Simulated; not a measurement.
# Se2DyRb, revPBE: a self-consistent calculation at fixed positions

Program: an electronic-structure code (development build), plane waves with its own PAW datasets. The cell is a known structure type with other elements put in, then strained and with its atoms displaced. It was generated, and needn't be a real material.

## Input

Lengths are in Å, energies in eV and positions fractional. Keys for the starting density, mixing and convergence are left out.

```yaml
crystal:
  lattice:
    - [2.075454, 3.649078, -0.033443]
    - [-2.10337, 3.665196, -0.005854]
    - [-0.041505, -2.479876, 7.753053]
  atoms:
    - { symbol: Se, position: [0.199943, 0.21799, 0.707182] }
    - { symbol: Se, position: [0.75696, 0.770745, 0.295337] }
    - { symbol: Dy, position: [0.50736, 0.459872, 0.492619] }
    - { symbol: Rb, position: [0.000268, 0.04026, 0.996452] }
kpoints:
  mp_grid: { grid: [5, 5, 3], shift: [0.0, 0.0, 0.5] }
magnetization:
  spin_polarized: false
scf:
  occupations: { method: fermi_dirac }
  lower_state_search: "off"
hamiltonian:
  pseudopotentials: { kind: paw }
  xc: revpbe
basis:
  ecutwfc: 420
```

## Result

- Free energy: -24834.8243 eV per cell, -6208.7061 eV per atom (its zero depends on the PAW datasets)
- Energy extrapolated to zero smearing: -24834.4377 eV per cell
- Valence electrons: 61
- k-points at the start of the run: 38
- Spin: not polarised

Electrons near each atom are the smooth valence density's integral over a sphere (radii in Å: Se 1.40, Dy 1.40, Rb 1.40). The spheres may overlap, only waves up to 11 Å⁻¹ are summed, and the values aren't ionic charges.

| Atom | Electrons |
|---|---|
| Se 1 | 15.08 |
| Se 2 | 15.12 |
| Dy 3 | 17.83 |
| Rb 4 | 7.51 |

Long-wave Fourier components of the smooth valence density, as its integral over the cell times exp(-iG·r), in electrons:

| h k l | d, Å | Re | Im |
|---|---|---|---|
| 0 0 1 | 7.739 | -18.7 | -0.60 |
| 0 0 2 | 3.870 | -1.45 | 1.94 |
| 1 1 -1 | 3.618 | -10.7 | -3.96 |
| 0 1 0 | 3.600 | -4.67 | -4.67 |
| 1 0 0 | 3.564 | -4.64 | 1.25 |
| 1 1 0 | 3.477 | -3.82 | -2.24 |
| 1 0 -1 | 3.469 | -4.81 | -4.81 |
| 0 1 -1 | 3.467 | -5.41 | 0.47 |
| 1 1 -2 | 3.109 | 38.6 | 4.26 |
| 0 1 1 | 3.092 | 36.7 | 3.34 |
| 1 0 1 | 3.046 | 36.7 | 2.61 |
| 1 0 -2 | 2.877 | -0.52 | 2.71 |
| 1 1 1 | 2.858 | 4.15 | -1.96 |
| 0 1 -2 | 2.856 | -0.31 | -2.70 |

This state isn't known to be the ground state.
